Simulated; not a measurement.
# LuHf3, a composed functional: a self-consistent calculation at fixed positions

Program: an electronic-structure code (development build), plane waves with its own PAW datasets. The cell is a known structure type with other elements put in, at an estimated volume. It was generated, and needn't be a real material.

## Input

Lengths are in Å, energies in eV and positions fractional. Keys for the starting density, mixing and convergence are left out.

```yaml
crystal:
  lattice:
    - [4.279416, 0.0, 0.0]
    - [0.0, 4.279416, 0.0]
    - [0.0, 0.0, 4.279416]
  atoms:
    - { symbol: Lu, position: [0.0, 0.0, 0.0] }
    - { symbol: Hf, position: [0.0, 0.5, 0.5] }
    - { symbol: Hf, position: [0.5, 0.0, 0.5] }
    - { symbol: Hf, position: [0.5, 0.5, 0.0] }
kpoints:
  mp_grid: { grid: [4, 4, 4], shift: [0.5, 0.5, 0.5] }
magnetization:
  spin_polarized: false
scf:
  occupations: { method: fermi_dirac }
  lower_state_search: "off"
hamiltonian:
  pseudopotentials: { kind: paw }
  xc:
    exchange: { pbe: { weight: 1.0, kappa: 1.165, mu: 0.2508 } }
    correlation: lyp
basis:
  ecutwfc: 420
```

## Result

- Free energy: -62057.6696 eV per cell, -15514.4174 eV per atom (its zero depends on the PAW datasets)
- Energy extrapolated to zero smearing: -62057.5641 eV per cell
- Valence electrons: 103
- k-points at the start of the run: 4
- Spin: not polarised

Electrons near each atom are the smooth valence density's integral over a sphere (radii in Å: Lu 1.40, Hf 1.40). The spheres may overlap, only waves up to 11 Å⁻¹ are summed, and the values aren't ionic charges.

| Atom | Electrons |
|---|---|
| Lu 1 | 23.38 |
| Hf 2 | 24.31 |
| Hf 3 | 24.31 |
| Hf 4 | 24.31 |

Long-wave Fourier components of the smooth valence density, as its integral over the cell times exp(-iG·r), in electrons:

| h k l | d, Å | Re | Im |
|---|---|---|---|
| 0 0 1 | 4.279 | -0.60 | 0.00 |
| 0 1 0 | 4.279 | -0.60 | 0.00 |
| 1 0 0 | 4.279 | -0.60 | 0.00 |
| 0 1 1 | 3.026 | -0.21 | 0.00 |
| 0 1 -1 | 3.026 | -0.21 | 0.00 |
| 1 0 1 | 3.026 | -0.21 | 0.00 |
| 1 0 -1 | 3.026 | -0.21 | 0.00 |
| 1 1 0 | 3.026 | -0.21 | 0.00 |
| 1 -1 0 | 3.026 | -0.21 | 0.00 |
| 1 1 1 | 2.471 | 60.1 | 0.00 |
| 1 1 -1 | 2.471 | 60.1 | 0.00 |
| 1 -1 1 | 2.471 | 60.1 | 0.00 |
| 1 -1 -1 | 2.471 | 60.1 | 0.00 |
| 0 0 2 | 2.140 | 52.7 | 0.00 |

This state isn't known to be the ground state.
